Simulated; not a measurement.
# Pd7Ge4Cd3, a composed functional: a self-consistent calculation at fixed positions

Program: an electronic-structure code (development build), plane waves with its own PAW datasets. The cell is a known structure type with other elements put in, at an estimated volume. It was generated, and needn't be a real material.

## Input

Lengths are in Å, energies in eV and positions fractional. Keys for the starting density, mixing and convergence are left out.

```yaml
crystal:
  lattice:
    - [6.092136, 3.517293, 1.848795]
    - [-6.092136, 3.517293, 1.848795]
    - [0.0, -7.034597, 1.848795]
  atoms:
    - { symbol: Pd, position: [0.54, 0.54, 0.54] }
    - { symbol: Ge, position: [0.467, 0.648, 0.879] }
    - { symbol: Ge, position: [0.879, 0.467, 0.648] }
    - { symbol: Ge, position: [0.648, 0.879, 0.467] }
    - { symbol: Ge, position: [0.056, 0.056, 0.056] }
    - { symbol: Pd, position: [0.851, 0.592, 0.028] }
    - { symbol: Pd, position: [0.028, 0.851, 0.592] }
    - { symbol: Pd, position: [0.592, 0.028, 0.851] }
    - { symbol: Cd, position: [0.539, 0.371, 0.097] }
    - { symbol: Cd, position: [0.097, 0.539, 0.371] }
    - { symbol: Cd, position: [0.371, 0.097, 0.539] }
    - { symbol: Pd, position: [0.136, 0.383, 0.974] }
    - { symbol: Pd, position: [0.974, 0.136, 0.383] }
    - { symbol: Pd, position: [0.383, 0.974, 0.136] }
kpoints:
  mp_grid: { grid: [4, 4, 4], shift: [0.5, 0.5, 0.5] }
magnetization:
  spin_polarized: false
scf:
  occupations: { method: fermi_dirac }
  lower_state_search: "off"
hamiltonian:
  pseudopotentials: { kind: paw }
  xc: { exchange: r2scan, correlation: pbe }
basis:
  ecutwfc: 500
```

## Result

- Free energy: -90913.5539 eV per cell, -6493.8253 eV per atom (its zero depends on the PAW datasets)
- Energy extrapolated to zero smearing: -90913.4617 eV per cell
- Valence electrons: 242
- k-points at the start of the run: 12
- Spin: not polarised

Electrons near each atom are the smooth valence density's integral over a sphere (radii in Å: Pd 1.40, Ge 1.40, Cd 1.40). The spheres may overlap, only waves up to 11 Å⁻¹ are summed, and the values aren't ionic charges.

| Atom | Electrons |
|---|---|
| Pd 1 | 17.39 |
| Ge 2 | 12.80 |
| Ge 3 | 12.80 |
| Ge 4 | 12.80 |
| Ge 5 | 12.88 |
| Pd 6 | 17.37 |
| Pd 7 | 17.37 |
| Pd 8 | 17.37 |
| Cd 9 | 18.93 |
| Cd 10 | 18.93 |
| Cd 11 | 18.93 |
| Pd 12 | 17.26 |
| Pd 13 | 17.26 |
| Pd 14 | 17.26 |

Long-wave Fourier components of the smooth valence density, as its integral over the cell times exp(-iG·r), in electrons:

| h k l | d, Å | Re | Im |
|---|---|---|---|
| 0 1 -1 | 6.092 | 0.70 | -12.8 |
| 1 0 -1 | 6.092 | 0.70 | 12.8 |
| 1 -1 0 | 6.092 | 0.70 | -12.8 |
| 1 0 0 | 4.910 | -2.95 | -4.22 |
| 0 1 0 | 4.910 | -2.95 | -4.22 |
| 0 0 1 | 4.910 | -2.95 | -4.22 |
| 1 1 -1 | 3.823 | -2.99 | -2.17 |
| 1 -1 1 | 3.823 | -2.99 | -2.17 |
| 1 -1 -1 | 3.823 | -2.99 | 2.17 |
| 1 1 -2 | 3.517 | 4.54 | 6.85 |
| 1 -2 1 | 3.517 | 4.54 | 6.85 |
| 2 -1 -1 | 3.517 | 4.54 | -6.85 |
| 2 0 -1 | 3.238 | -3.63 | -0.93 |
| 2 -1 0 | 3.238 | 0.89 | 12.9 |

This state isn't known to be the ground state.
